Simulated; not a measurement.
# Eu2In4P4Co2VGa, PBE: a self-consistent calculation at fixed positions

Program: an electronic-structure code (development build), plane waves with its own PAW datasets. The cell is a stack of two films. It was generated, and needn't be a real material.

## Input

Lengths are in Å, energies in eV and positions fractional. Keys for the starting density, mixing and convergence are left out.

```yaml
crystal:
  lattice:
    - [4.110804, -0.001301, -0.001866]
    - [-1.028211, 3.823167, 0.000324]
    - [-0.0091, -0.000744, 19.981223]
  atoms:
    - { symbol: Eu, position: [0.915561, 0.160905, 0.613624] }
    - { symbol: Eu, position: [0.930294, 0.159092, 0.205558] }
    - { symbol: In, position: [0.590783, 0.502104, 0.753539] }
    - { symbol: In, position: [0.253911, 0.818945, 0.343292] }
    - { symbol: In, position: [0.595868, 0.48734, 0.064785] }
    - { symbol: In, position: [0.254995, 0.826912, 0.473344] }
    - { symbol: P, position: [0.258798, 0.825585, 0.702479] }
    - { symbol: P, position: [0.599589, 0.490923, 0.290838] }
    - { symbol: P, position: [0.25519, 0.840444, 0.115712] }
    - { symbol: P, position: [0.571103, 0.486256, 0.52701] }
    - { symbol: Co, position: [0.255238, 0.483755, 0.869873] }
    - { symbol: Co, position: [0.761524, 0.999445, 0.868476] }
    - { symbol: V, position: [0.761969, 0.494381, 0.945233] }
    - { symbol: Ga, position: [0.274429, 0.002322, 0.94847] }
kpoints:
  mp_grid: { grid: [5, 5, 1], shift: [0.0, 0.5, 0.5] }
magnetization:
  spin_polarized: false
scf:
  occupations: { method: fermi_dirac }
  lower_state_search: "off"
hamiltonian:
  pseudopotentials: { kind: paw }
  xc: pbe
basis:
  ecutwfc: 420
```

## Result

- Free energy: -59882.2811 eV per cell, -4277.3058 eV per atom (its zero depends on the PAW datasets)
- Energy extrapolated to zero smearing: -59881.2834 eV per cell
- Valence electrons: 166
- k-points at the start of the run: 13
- Spin: not polarised

Electrons near each atom are the smooth valence density's integral over a sphere (radii in Å: Eu 1.40, In 1.40, P 1.39, Co 1.39, V 1.40, Ga 1.40). The spheres may overlap, only waves up to 11 Å⁻¹ are summed, and the values aren't ionic charges.

| Atom | Electrons |
|---|---|
| Eu 1 | 14.75 |
| Eu 2 | 14.77 |
| In 3 | 11.53 |
| In 4 | 11.57 |
| In 5 | 11.63 |
| In 6 | 11.59 |
| P 7 | 4.54 |
| P 8 | 4.54 |
| P 9 | 4.51 |
| P 10 | 4.55 |
| Co 11 | 16.65 |
| Co 12 | 16.59 |
| V 13 | 12.36 |
| Ga 14 | 12.27 |

Long-wave Fourier components of the smooth valence density, as its integral over the cell times exp(-iG·r), in electrons:

| h k l | d, Å | Re | Im |
|---|---|---|---|
| 0 0 1 | 19.981 | 27.7 | 20.5 |
| 0 0 2 | 9.991 | 5.96 | 24.7 |
| 0 0 3 | 6.660 | -10.6 | 31.4 |
| 0 0 4 | 4.995 | -18.7 | 10.3 |
| 0 0 5 | 3.996 | -16.7 | -4.27 |
| 1 0 0 | 3.969 | -0.52 | -0.49 |
| 1 0 -1 | 3.894 | 0.23 | 18.6 |
| 1 0 1 | 3.893 | -17.8 | 6.16 |
| 0 1 0 | 3.823 | 0.18 | -1.44 |
| 0 1 -1 | 3.755 | -17.9 | 0.30 |
| 0 1 1 | 3.755 | -7.78 | -17.1 |
| 1 0 -2 | 3.690 | -24.2 | 1.75 |
| 1 0 2 | 3.688 | 12.1 | -19.1 |
| 0 1 -2 | 3.571 | 19.7 | 8.88 |

This state isn't known to be the ground state.
